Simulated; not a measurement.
# CaF, a composed functional: a self-consistent calculation at fixed positions

Program: an electronic-structure code (development build), plane waves with its own PAW datasets. The cell is a known structure type with other elements put in, at an estimated volume. It was generated, and needn't be a real material.

## Input

Lengths are in Å, energies in eV and positions fractional. Keys for the starting density, mixing and convergence are left out.

```yaml
crystal:
  lattice:
    - [0.0, 2.576756, 2.576756]
    - [2.576756, 0.0, 2.576756]
    - [2.576756, 2.576756, 0.0]
  atoms:
    - { symbol: Ca, position: [0.0, 0.0, 0.0] }
    - { symbol: F, position: [0.5, 0.5, 0.5] }
kpoints:
  mp_grid: { grid: [6, 6, 6], shift: [0.0, 0.0, 0.0] }
magnetization:
  spin_polarized: false
scf:
  occupations: { method: cold, width: 0.1001 }
  lower_state_search: "off"
hamiltonian:
  pseudopotentials: { kind: paw }
  xc: { exchange: b88, correlation: vwn5 }
basis:
  ecutwfc: 420
```

## Result

- Free energy: -2664.2046 eV per cell, -1332.1023 eV per atom (its zero depends on the PAW datasets)
- Energy extrapolated to zero smearing: -2664.2039 eV per cell
- Valence electrons: 17
- k-points at the start of the run: 16
- Spin: not polarised

Electrons near each atom are the smooth valence density's integral over a sphere (radii in Å: Ca 1.40, F 0.96). The spheres may overlap, only waves up to 11 Å⁻¹ are summed, and the values aren't ionic charges.

| Atom | Electrons |
|---|---|
| Ca 1 | 8.52 |
| F 2 | 6.71 |

Long-wave Fourier components of the smooth valence density, as its integral over the cell times exp(-iG·r), in electrons:

| h k l | d, Å | Re | Im |
|---|---|---|---|
| 0 0 1 | 2.975 | 0.14 | 0.00 |
| 0 1 0 | 2.975 | 0.14 | 0.00 |
| 1 0 0 | 2.975 | 0.14 | 0.00 |
| 1 1 1 | 2.975 | 0.14 | 0.00 |
| 0 1 1 | 2.577 | 9.94 | 0.00 |
| 1 0 1 | 2.577 | 9.94 | 0.00 |
| 1 1 0 | 2.577 | 9.94 | 0.00 |
| 0 1 -1 | 1.822 | 6.67 | 0.00 |
| 1 0 -1 | 1.822 | 6.67 | 0.00 |
| 1 1 2 | 1.822 | 6.67 | 0.00 |
| 1 2 1 | 1.822 | 6.67 | 0.00 |
| 1 -1 0 | 1.822 | 6.67 | 0.00 |
| 2 1 1 | 1.822 | 6.67 | 0.00 |
| 0 1 2 | 1.554 | -0.61 | 0.00 |

This state isn't known to be the ground state.
